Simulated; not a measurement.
# NaScO2, r2SCAN: a self-consistent calculation at fixed positions

Program: an electronic-structure code (development build), plane waves with its own PAW datasets. The cell is strained, with displaced atoms. It was generated, and needn't be a real material.

## Input

Lengths are in Å, energies in eV and positions fractional. Keys for the starting density, mixing and convergence are left out.

```yaml
crystal:
  lattice:
    - [3.21852, -0.007964, 0.024349]
    - [-1.616157, 2.763287, -0.02809]
    - [0.046308, -1.871014, 5.658904]
  atoms:
    - { symbol: Na, position: [0.50672, 0.985509, 0.500905] }
    - { symbol: Sc, position: [0.988685, 0.997185, 0.997332] }
    - { symbol: O, position: [0.269768, 0.529664, 0.784027] }
    - { symbol: O, position: [0.715953, 0.489161, 0.21213] }
kpoints:
  mp_grid: { grid: [7, 7, 3], shift: [0.0, 0.0, 0.0] }
magnetization:
  spin_polarized: false
scf:
  occupations: { method: cold, width: 0.0489 }
  lower_state_search: "off"
hamiltonian:
  pseudopotentials: { kind: paw }
  xc: r2scan
basis:
  ecutwfc: 500
```

## Result

- Free energy: -4773.3901 eV per cell, -1193.3475 eV per atom (its zero depends on the PAW datasets)
- Energy extrapolated to zero smearing: -4773.3901 eV per cell
- Valence electrons: 32
- k-points at the start of the run: 74
- Spin: not polarised

Electrons near each atom are the smooth valence density's integral over a sphere (radii in Å: Na 1.40, Sc 1.40, O 0.95). The spheres may overlap, only waves up to 11 Å⁻¹ are summed, and the values aren't ionic charges.

| Atom | Electrons |
|---|---|
| Na 1 | 8.41 |
| Sc 2 | 9.73 |
| O 3 | 5.70 |
| O 4 | 5.69 |

Long-wave Fourier components of the smooth valence density, as the integral over the cell of the density times exp(-iG·r), in electrons:

| h k l | d, Å | Re | Im |
|---|---|---|---|
| 0 0 1 | 5.647 | 3.48 | 0.22 |
| 0 0 2 | 2.824 | 4.55 | -0.07 |
| 1 0 0 | 2.741 | -2.13 | 0.62 |
| 1 -1 0 | 2.741 | -0.24 | 1.20 |
| 0 1 -1 | 2.728 | -1.49 | -0.55 |
| 1 -1 1 | 2.661 | 3.86 | -1.43 |
| 1 0 -1 | 2.631 | 3.58 | -0.20 |
| 0 1 0 | 2.615 | 3.63 | 1.16 |
| 1 0 1 | 2.328 | 17.6 | 0.54 |
| 0 1 -2 | 2.324 | 17.7 | -0.06 |
| 1 -1 -1 | 2.308 | 17.9 | 0.09 |
| 1 -1 2 | 2.172 | -4.28 | 0.80 |
| 1 0 -2 | 2.139 | -3.03 | 0.30 |
| 0 1 1 | 2.128 | -3.44 | -0.21 |

This state isn't known to be the ground state.
